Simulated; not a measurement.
# Sr2H2Te2, HSE06: a self-consistent calculation at fixed positions

Program: an electronic-structure code (development build), plane waves with its own PAW datasets. The cell is a known structure type with other elements put in, then strained and with its atoms displaced. It was generated, and needn't be a real material.

## Input

Lengths are in Å, energies in eV and positions fractional. Keys for the starting density, mixing and convergence are left out.

```yaml
crystal:
  lattice:
    - [4.24982, 0.06943, 0.011977]
    - [0.06943, 4.192713, 0.021349]
    - [0.020335, 0.036246, 7.318193]
  atoms:
    - { symbol: Sr, position: [0.014176, 0.499499, 0.198326] }
    - { symbol: Sr, position: [0.515902, 0.982905, 0.810618] }
    - { symbol: H, position: [0.018554, 0.999859, 0.99631] }
    - { symbol: H, position: [0.499287, 0.504065, 0.000883] }
    - { symbol: Te, position: [0.983765, 0.516165, 0.663708] }
    - { symbol: Te, position: [0.500576, 0.983313, 0.330069] }
kpoints:
  mp_grid: { grid: [3, 3, 2], shift: [0, 0, 0] }
magnetization:
  spin_polarized: false
scf:
  occupations: { method: fermi_dirac }
hamiltonian:
  pseudopotentials: { kind: paw }
  xc: hse06
basis:
  ecutwfc: 420
```

## Result

The hybrid ran on the mesh above. Its free energy and density were then corrected to a 4×4×3 mesh, by adding the change that a PBE run showed between the two meshes.

- Free energy: -21097.7182 eV per cell, -3516.2864 eV per atom (its zero depends on the PAW datasets)
- Valence electrons: 54
- k-points at the start of the run: 10
- Spin: not polarised

Electrons near each atom are the smooth valence density's integral over a sphere (radii in Å: Sr 1.40, H 0.66, Te 1.40). The spheres may overlap, only waves up to 11 Å⁻¹ are summed, and the values aren't ionic charges.

| Atom | Electrons |
|---|---|
| Sr 1 | 8.11 |
| Sr 2 | 8.11 |
| H 3 | 0.61 |
| H 4 | 0.61 |
| Te 5 | 14.13 |
| Te 6 | 14.13 |

Long-wave Fourier components of the smooth valence density, as its integral over the cell times exp(-iG·r), in electrons:

| h k l | d, Å | Re | Im |
|---|---|---|---|
| 0 0 1 | 7.318 | -6.60 | -0.43 |
| 1 0 0 | 4.248 | -0.06 | 1.23 |
| 0 1 0 | 4.191 | -0.05 | 3.14 |
| 1 0 1 | 3.682 | -2.60 | 7.72 |
| 1 0 -1 | 3.665 | 1.29 | -8.99 |
| 0 0 2 | 3.659 | -18.0 | 0.10 |
| 0 1 1 | 3.652 | 0.13 | -9.07 |
| 0 1 -1 | 3.621 | 1.19 | 7.33 |
| 1 1 0 | 3.034 | -26.6 | -0.70 |
| 1 -1 0 | 2.936 | -25.4 | 0.40 |
| 1 1 1 | 2.813 | 6.82 | 0.64 |
| 1 1 -1 | 2.792 | 7.59 | 0.22 |
| 1 0 2 | 2.780 | 0.57 | -21.1 |
| 0 1 2 | 2.770 | -0.58 | 19.2 |

This state isn't known to be the ground state.
